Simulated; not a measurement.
# InOs2Er, PBE: a self-consistent calculation at fixed positions

Program: an electronic-structure code (development build), plane waves with its own PAW datasets. The cell is a known structure type with other elements put in, then strained and with its atoms displaced. It was generated, and needn't be a real material.

## Input

Lengths are in Å, energies in eV and positions fractional. Keys for the starting density, mixing and convergence are left out.

```yaml
crystal:
  lattice:
    - [0.169577, 3.448289, 3.43584]
    - [3.396333, 0.124151, 3.481267]
    - [3.454426, 3.551808, 0.066058]
  atoms:
    - { symbol: In, position: [0.014134, 0.983971, 0.004131] }
    - { symbol: Os, position: [0.255267, 0.223931, 0.265781] }
    - { symbol: Os, position: [0.741502, 0.76881, 0.770229] }
    - { symbol: Er, position: [0.501752, 0.496066, 0.488804] }
kpoints:
  mp_grid: { grid: [5, 5, 5], shift: [0.5, 0.5, 0.5] }
magnetization:
  spin_polarized: false
scf:
  occupations: { method: fermi_dirac }
  lower_state_search: "off"
hamiltonian:
  pseudopotentials: { kind: paw }
  xc: pbe
basis:
  ecutwfc: 420
```

## Result

- Free energy: -40451.1133 eV per cell, -10112.7783 eV per atom (its zero depends on the PAW datasets)
- Energy extrapolated to zero smearing: -40450.8334 eV per cell
- Valence electrons: 67
- k-points at the start of the run: 63
- Spin: not polarised

Electrons near each atom are the smooth valence density's integral over a sphere (radii in Å: In 1.40, Os 1.40, Er 1.40). The spheres may overlap, only waves up to 11 Å⁻¹ are summed, and the values aren't ionic charges.

| Atom | Electrons |
|---|---|
| In 1 | 11.56 |
| Os 2 | 14.60 |
| Os 3 | 14.61 |
| Er 4 | 20.24 |

Long-wave Fourier components of the smooth valence density, as its integral over the cell times exp(-iG·r), in electrons:

| h k l | d, Å | Re | Im |
|---|---|---|---|
| 1 1 1 | 4.066 | -10.3 | -1.37 |
| 0 0 1 | 3.961 | -7.32 | -1.47 |
| 0 1 0 | 3.871 | -4.48 | 0.58 |
| 1 0 0 | 3.801 | -8.60 | -0.63 |
| 1 0 1 | 3.432 | 3.63 | 2.10 |
| 1 1 0 | 3.424 | 3.71 | -0.37 |
| 0 1 1 | 3.334 | 3.90 | 3.90 |
| 1 1 2 | 2.476 | 32.7 | -1.07 |
| 2 1 1 | 2.429 | 32.3 | -0.70 |
| 1 2 1 | 2.429 | 31.9 | 1.09 |
| 0 1 -1 | 2.419 | 31.9 | 2.08 |
| 1 0 -1 | 2.350 | 31.0 | 0.30 |
| 1 -1 0 | 2.315 | 30.2 | -1.66 |
| 2 1 2 | 2.113 | -4.71 | -2.37 |

This state isn't known to be the ground state.
